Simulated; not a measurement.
# NaFeO2, a composed functional: a self-consistent calculation at fixed positions

Program: an electronic-structure code (development build), plane waves with its own PAW datasets. The cell matches entry 1010644 of the Crystallography Open Database, at 1.024 times its volume per atom.

## Input

Lengths are in Å, energies in eV and positions fractional. Keys for the starting density, mixing and convergence are left out.

```yaml
crystal:
  lattice:
    - [5.63483138, 0.0, 0.0]
    - [4.81319434, 2.92992079, 0.0]
    - [4.81319434, 1.34975884, 2.60049988]
  atoms:
    - { symbol: Na, position: [0.0, 0.0, 0.0] }
    - { symbol: Fe, position: [0.5, 0.5, 0.5], spin: 4.0 }
    - { symbol: O, position: [0.222, 0.222, 0.222] }
    - { symbol: O, position: [0.778, 0.778, 0.778] }
kpoints:
  mp_grid: { grid: [7, 7, 7], shift: [0, 0, 0] }
magnetization:
  spin_polarized: true
scf:
  occupations: { method: fermi_dirac }
hamiltonian:
  pseudopotentials: { kind: paw }
  xc: { preset: r2scan0, exx: 0.379 }
basis:
  ecutwfc: 500
```

## Result

- Free energy: -7109.5216 eV per cell, -1777.3804 eV per atom (its zero depends on the PAW datasets)
- Energy extrapolated to zero smearing: -7109.5216 eV per cell
- Valence electrons: 37
- k-points at the start of the run: 44
- Spin: collinear
- Total spin moment of the cell: about 5.0 μB

Electrons near each atom are the smooth valence density's integral over a sphere (radii in Å: Na 1.40, Fe 1.40, O 0.95). The spheres may overlap, only waves up to 11 Å⁻¹ are summed, and the values aren't ionic charges. The spin moments are the program's own, from other spheres that don't overlap.

| Atom | Electrons | Spin moment, μB |
|---|---|---|
| Na 1 | 8.36 | 0.00 |
| Fe 2 | 16.14 | 4.15 |
| O 3 | 5.86 | 0.27 |
| O 4 | 5.86 | 0.27 |

Long-wave Fourier components of the smooth valence density, as its integral over the cell times exp(-iG·r), in electrons:

| h k l | d, Å | Re | Im |
|---|---|---|---|
| 1 1 1 | 5.354 | -11.6 | 0.00 |
| 2 2 2 | 2.677 | 12.5 | 0.00 |
| 1 0 0 | 2.600 | -2.46 | 0.00 |
| 0 0 1 | 2.600 | -2.46 | 0.00 |
| 0 1 0 | 2.600 | -2.46 | 0.00 |
| 1 0 1 | 2.504 | 8.57 | 0.00 |
| 1 1 0 | 2.504 | 8.57 | 0.00 |
| 0 1 1 | 2.504 | 8.57 | 0.00 |
| 2 1 1 | 2.203 | 20.2 | 0.00 |
| 1 1 2 | 2.203 | 20.2 | 0.00 |
| 1 2 1 | 2.203 | 20.2 | 0.00 |
| 2 1 2 | 2.037 | 1.76 | 0.00 |
| 2 2 1 | 2.037 | 1.76 | 0.00 |
| 1 2 2 | 2.037 | 1.76 | 0.00 |

This state isn't known to be the ground state. A hybrid can settle in a wrong state on a partly filled d or f shell, so these values are doubtful.
